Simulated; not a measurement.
# VNi2Sn, r2SCAN: a self-consistent calculation at fixed positions

Program: an electronic-structure code (development build), plane waves with its own PAW datasets. The cell is a known structure type with other elements put in, at an estimated volume. It was generated, and needn't be a real material.

## Input

Lengths are in Å, energies in eV and positions fractional. Keys for the starting density, mixing and convergence are left out.

```yaml
crystal:
  lattice:
    - [0.0, 3.020423, 3.020423]
    - [3.020423, 0.0, 3.020423]
    - [3.020423, 3.020423, 0.0]
  atoms:
    - { symbol: V, position: [0.5, 0.5, 0.5] }
    - { symbol: Ni, position: [0.25, 0.25, 0.25] }
    - { symbol: Ni, position: [0.75, 0.75, 0.75] }
    - { symbol: Sn, position: [0.0, 0.0, 0.0] }
kpoints:
  mp_grid: { grid: [5, 5, 5], shift: [0.0, 0.0, 0.0] }
magnetization:
  spin_polarized: false
scf:
  occupations: { method: gaussian, width: 0.0444 }
  lower_state_search: "off"
hamiltonian:
  pseudopotentials: { kind: paw }
  xc: r2scan
basis:
  ecutwfc: 500
```

## Result

- Free energy: -20646.6320 eV per cell, -5161.6580 eV per atom (its zero depends on the PAW datasets)
- Energy extrapolated to zero smearing: -20646.6290 eV per cell
- Valence electrons: 63
- k-points at the start of the run: 10
- Spin: not polarised

Electrons near each atom are the smooth valence density's integral over a sphere (radii in Å: V 1.40, Ni 1.38, Sn 1.40). The spheres may overlap, only waves up to 11 Å⁻¹ are summed, and the values aren't ionic charges.

| Atom | Electrons |
|---|---|
| V 1 | 12.20 |
| Ni 2 | 17.89 |
| Ni 3 | 17.89 |
| Sn 4 | 12.63 |

Long-wave Fourier components of the smooth valence density, as its integral over the cell times exp(-iG·r), in electrons:

| h k l | d, Å | Re | Im |
|---|---|---|---|
| 0 1 1 | 3.020 | -10.9 | 0.00 |
| 1 0 1 | 3.020 | -10.9 | 0.00 |
| 1 1 0 | 3.020 | -10.9 | 0.00 |
| 0 1 -1 | 2.136 | 33.9 | 0.00 |
| 1 0 -1 | 2.136 | 33.9 | 0.00 |
| 1 1 2 | 2.136 | 33.9 | 0.00 |
| 1 -1 0 | 2.136 | 33.9 | 0.00 |
| 1 2 1 | 2.136 | 33.9 | 0.00 |
| 2 1 1 | 2.136 | 33.9 | 0.00 |
| 0 1 2 | 1.821 | -0.45 | 0.00 |
| 0 2 1 | 1.821 | -0.45 | 0.00 |
| 1 0 2 | 1.821 | -0.45 | 0.00 |
| 1 1 -1 | 1.821 | -0.45 | 0.00 |
| 1 2 0 | 1.821 | -0.45 | 0.00 |

This state isn't known to be the ground state.
